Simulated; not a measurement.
# CoBr2, r2SCANh: a self-consistent calculation at fixed positions

Program: an electronic-structure code (development build), plane waves with its own PAW datasets. The cell matches entry 9016149 of the Crystallography Open Database, at 0.993 times its volume per atom.

## Input

Lengths are in Å, energies in eV and positions fractional. Keys for the starting density, mixing and convergence are left out.

```yaml
crystal:
  lattice:
    - [1.859385, 3.220546, 0.0]
    - [-1.859385, 3.220546, 0.0]
    - [0.0, 0.0, 6.153726]
  atoms:
    - { symbol: Co, position: [0.0, 0.0, 0.0] }
    - { symbol: Br, position: [0.33333, 0.33334, 0.25] }
    - { symbol: Br, position: [0.66667, 0.66666, 0.75] }
kpoints:
  mp_grid: { grid: [4, 4, 2], shift: [0, 0, 0] }
magnetization:
  spin_polarized: false
scf:
  occupations: { method: gaussian, width: 0.0134 }
hamiltonian:
  pseudopotentials: { kind: paw }
  xc: r2scanh
basis:
  ecutwfc: 500
```

## Result

The hybrid ran on the mesh above. Its free energy and density were then corrected to a 6×6×3 mesh, by adding the change that an r2SCAN run showed between the two meshes.

- Free energy: -10715.8004 eV per cell, -3571.9335 eV per atom (its zero depends on the PAW datasets)
- Valence electrons: 31
- k-points at the start of the run: 8
- Spin: not polarised

Electrons near each atom are the smooth valence density's integral over a sphere (radii in Å: Co 1.39, Br 1.40). The spheres may overlap, only waves up to 11 Å⁻¹ are summed, and the values aren't ionic charges.

| Atom | Electrons |
|---|---|
| Co 1 | 16.09 |
| Br 2 | 6.05 |
| Br 3 | 6.05 |

Long-wave Fourier components of the smooth valence density, as its integral over the cell times exp(-iG·r), in electrons:

| h k l | d, Å | Re | Im |
|---|---|---|---|
| 0 0 1 | 6.154 | 15.5 | 0.00 |
| 0 1 0 | 3.220 | 9.74 | 0.00 |
| 1 1 0 | 3.220 | 9.74 | 0.00 |
| 1 0 0 | 3.220 | 9.74 | 0.00 |
| 0 0 2 | 3.077 | 6.75 | 0.00 |
| 0 1 1 | 2.853 | 7.74 | 0.00 |
| 0 1 -1 | 2.853 | 16.6 | 0.00 |
| 1 0 1 | 2.853 | 7.74 | 0.00 |
| 1 0 -1 | 2.853 | 16.6 | 0.00 |
| 1 1 1 | 2.853 | 16.6 | 0.00 |
| 1 1 -1 | 2.853 | 7.74 | 0.00 |
| 0 1 2 | 2.225 | 11.7 | 0.00 |
| 0 1 -2 | 2.225 | 11.7 | 0.00 |
| 1 1 2 | 2.225 | 11.7 | 0.00 |

This state isn't known to be the ground state.
